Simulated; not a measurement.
# F8Hg2, r2SCAN: a self-consistent calculation at fixed positions

Program: an electronic-structure code (development build), plane waves with its own PAW datasets. The cell is a known structure type with other elements put in, at an estimated volume. It was generated, and needn't be a real material.

## Input

Lengths are in Å, energies in eV and positions fractional. Keys for the starting density, mixing and convergence are left out.

```yaml
crystal:
  lattice:
    - [2.869708, 0.0, -4.920474]
    - [0.0, 5.515305, 0.0]
    - [2.87069, 0.0, 4.920474]
  atoms:
    - { symbol: F, position: [0.6614, 0.4142, 0.3519] }
    - { symbol: F, position: [0.8386, 0.9142, 0.6481] }
    - { symbol: F, position: [0.3386, 0.5858, 0.6481] }
    - { symbol: F, position: [0.1614, 0.0858, 0.3519] }
    - { symbol: Hg, position: [0.0, 0.0, 0.0] }
    - { symbol: Hg, position: [0.5, 0.5, 0.0] }
    - { symbol: F, position: [0.1693, 0.2976, 0.9255] }
    - { symbol: F, position: [0.3307, 0.7976, 0.0745] }
    - { symbol: F, position: [0.8307, 0.7024, 0.0745] }
    - { symbol: F, position: [0.6693, 0.2024, 0.9255] }
kpoints:
  mp_grid: { grid: [4, 3, 4], shift: [0.0, 0.0, 0.0] }
magnetization:
  spin_polarized: false
scf:
  occupations: { method: fermi_dirac }
  lower_state_search: "off"
hamiltonian:
  pseudopotentials: { kind: paw }
  xc: r2scan
basis:
  ecutwfc: 500
```

## Result

- Free energy: -34118.8266 eV per cell, -3411.8827 eV per atom (its zero depends on the PAW datasets)
- Energy extrapolated to zero smearing: -34118.7942 eV per cell
- Valence electrons: 96
- k-points at the start of the run: 20
- Spin: not polarised

Electrons near each atom are the smooth valence density's integral over a sphere (radii in Å: F 0.96, Hg 1.40). The spheres may overlap, only waves up to 11 Å⁻¹ are summed, and the values aren't ionic charges.

| Atom | Electrons |
|---|---|
| F 1 | 6.75 |
| F 2 | 6.75 |
| F 3 | 6.75 |
| F 4 | 6.75 |
| Hg 5 | 19.48 |
| Hg 6 | 19.48 |
| F 7 | 6.72 |
| F 8 | 6.72 |
| F 9 | 6.72 |
| F 10 | 6.72 |

Long-wave Fourier components of the smooth valence density, as its integral over the cell times exp(-iG·r), in electrons:

| h k l | d, Å | Re | Im |
|---|---|---|---|
| 0 0 1 | 4.959 | 39.7 | 0.00 |
| 0 1 1 | 3.688 | 0.39 | 0.00 |
| 0 1 -1 | 3.688 | -0.39 | 0.00 |
| 1 1 0 | 3.687 | 35.5 | 0.00 |
| 1 -1 0 | 3.687 | 35.5 | 0.00 |
| 1 1 -1 | 3.672 | 35.2 | 0.00 |
| 1 -1 -1 | 3.672 | 35.2 | 0.00 |
| 2 0 -1 | 2.848 | 26.0 | 0.00 |
| 0 2 0 | 2.758 | 15.5 | 0.00 |
| 1 1 1 | 2.546 | -0.42 | 0.00 |
| 1 -1 1 | 2.546 | -0.42 | 0.00 |
| 1 1 -2 | 2.531 | 7.17 | 0.00 |
| 1 -1 -2 | 2.531 | 7.17 | 0.00 |
| 2 1 -1 | 2.530 | -7.94 | 0.00 |

This state isn't known to be the ground state.
